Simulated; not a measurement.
# H2Gd2C, a composed functional: a self-consistent calculation at fixed positions

Program: an electronic-structure code (development build), plane waves with its own PAW datasets. The cell is a known structure type with other elements put in, then strained and with its atoms displaced. It was generated, and needn't be a real material.

## Input

Lengths are in Å, energies in eV and positions fractional. Keys for the starting density, mixing and convergence are left out.

```yaml
crystal:
  lattice:
    - [1.896177, 3.30168, 0.018849]
    - [-1.883759, 3.29451, 0.025126]
    - [-0.010299, 0.041653, 6.143645]
  atoms:
    - { symbol: H, position: [0.259925, 0.418978, 0.636837], spin: 0.0 }
    - { symbol: H, position: [0.625442, 0.652444, 0.35877], spin: 0.0 }
    - { symbol: Gd, position: [0.349281, 0.303178, 0.249765], spin: 7.0 }
    - { symbol: Gd, position: [0.710078, 0.627562, 0.794491], spin: -7.0 }
    - { symbol: C, position: [0.980053, 0.006287, 0.011309], spin: 0.0 }
kpoints:
  mp_grid: { grid: [6, 6, 3], shift: [0, 0, 0] }
magnetization:
  spin_polarized: true
scf:
  occupations: { method: fermi_dirac }
hamiltonian:
  pseudopotentials: { kind: paw }
  xc: { exchange: pbe, correlation: pbe, exx: { coeff: 0.369 } }
basis:
  ecutwfc: 420
```

## Result

- Free energy: -18952.8201 eV per cell, -3790.5640 eV per atom (its zero depends on the PAW datasets)
- Energy extrapolated to zero smearing: -18952.8200 eV per cell
- Valence electrons: 42
- k-points at the start of the run: 56
- Spin: collinear
- Total spin moment of the cell: about 0.0 μB

Electrons near each atom are the smooth valence density's integral over a sphere (radii in Å: H 0.66, Gd 1.40, C 1.06). The spheres may overlap, only waves up to 11 Å⁻¹ are summed, and the values aren't ionic charges. The spin moments are the program's own, from other spheres that don't overlap.

| Atom | Electrons | Spin moment, μB |
|---|---|---|
| H 1 | 0.69 | 0.00 |
| H 2 | 0.69 | 0.00 |
| Gd 3 | 15.64 | 6.87 |
| Gd 4 | 15.69 | -6.80 |
| C 5 | 3.63 | 0.01 |

Long-wave Fourier components of the smooth valence density, as its integral over the cell times exp(-iG·r), in electrons:

| h k l | d, Å | Re | Im |
|---|---|---|---|
| 0 0 1 | 6.143 | 6.87 | -0.87 |
| 1 1 0 | 3.298 | -10.1 | -0.21 |
| 1 0 0 | 3.285 | -7.22 | 1.85 |
| 0 1 0 | 3.274 | -9.91 | -2.36 |
| 0 0 2 | 3.072 | -17.4 | 5.23 |
| 1 1 1 | 2.922 | 16.8 | -1.70 |
| 1 0 1 | 2.901 | -14.5 | 6.89 |
| 0 1 1 | 2.901 | -14.5 | -2.06 |
| 1 0 -1 | 2.892 | 18.6 | -0.48 |
| 1 1 -1 | 2.889 | -14.1 | -2.54 |
| 0 1 -1 | 2.878 | 16.9 | 5.40 |
| 1 1 2 | 2.263 | 14.1 | -2.73 |
| 0 1 2 | 2.251 | 4.96 | -0.39 |
| 1 0 2 | 2.248 | 2.74 | -1.56 |

This state isn't known to be the ground state.
